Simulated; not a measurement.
# I6Si2, a composed functional: a self-consistent calculation at fixed positions

Program: an electronic-structure code (development build), plane waves with its own PAW datasets. The cell is strained, with displaced atoms. It was generated, and needn't be a real material.

## Input

Lengths are in Å, energies in eV and positions fractional. Keys for the starting density, mixing and convergence are left out.

```yaml
crystal:
  lattice:
    - [7.350698, -0.042084, -0.017582]
    - [-3.711795, 6.303864, 0.008467]
    - [-3.705665, 2.114929, 7.333273]
  atoms:
    - { symbol: I, position: [0.754538, 0.915664, 0.267746] }
    - { symbol: I, position: [0.07968, 0.596728, 0.263142] }
    - { symbol: I, position: [0.414814, 0.248582, 0.25709] }
    - { symbol: I, position: [0.259252, 0.103453, 0.743881] }
    - { symbol: I, position: [0.92849, 0.42619, 0.741902] }
    - { symbol: I, position: [0.6, 0.762014, 0.729874] }
    - { symbol: Si, position: [0.049213, 0.951907, 0.160357] }
    - { symbol: Si, position: [0.952962, 0.052999, 0.835341] }
kpoints:
  mp_grid: { grid: [3, 3, 3], shift: [0.5, 0.0, 0.0] }
magnetization:
  spin_polarized: false
scf:
  occupations: { method: cold, width: 0.0159 }
  lower_state_search: "off"
hamiltonian:
  pseudopotentials: { kind: paw }
  xc: { exchange: r2scan, correlation: pbesol }
basis:
  ecutwfc: 500
```

## Result

- Free energy: -46512.6326 eV per cell, -5814.0791 eV per atom (its zero depends on the PAW datasets)
- Energy extrapolated to zero smearing: -46512.6326 eV per cell
- Valence electrons: 110
- k-points at the start of the run: 14
- Spin: not polarised

Electrons near each atom are the smooth valence density's integral over a sphere (radii in Å: I 1.40, Si 1.40). The spheres may overlap, only waves up to 11 Å⁻¹ are summed, and the values aren't ionic charges.

| Atom | Electrons |
|---|---|
| I 1 | 15.07 |
| I 2 | 15.11 |
| I 3 | 15.09 |
| I 4 | 15.09 |
| I 5 | 15.07 |
| I 6 | 15.10 |
| Si 7 | 3.35 |
| Si 8 | 3.33 |

Long-wave Fourier components of the smooth valence density, as its integral over the cell times exp(-iG·r), in electrons:

| h k l | d, Å | Re | Im |
|---|---|---|---|
| 0 0 1 | 7.324 | -3.64 | 0.04 |
| 1 -1 -1 | 6.131 | 6.88 | -2.41 |
| 1 0 0 | 6.061 | 6.44 | 0.46 |
| 0 1 0 | 6.041 | 5.62 | 0.21 |
| 1 -1 0 | 5.505 | 5.85 | -1.23 |
| 1 0 -1 | 5.484 | 4.31 | -1.57 |
| 0 1 1 | 5.454 | 5.44 | -3.02 |
| 1 -1 -2 | 4.170 | -1.52 | 2.51 |
| 0 1 -1 | 4.136 | -1.17 | -0.85 |
| 1 0 1 | 4.135 | 0.95 | -1.38 |
| 2 -1 -1 | 3.675 | -24.2 | 0.37 |
| 0 0 2 | 3.662 | -70.4 | 0.50 |
| 1 -2 -1 | 3.657 | -34.9 | -2.90 |
| 1 1 0 | 3.621 | -36.0 | 3.59 |

This state isn't known to be the ground state.
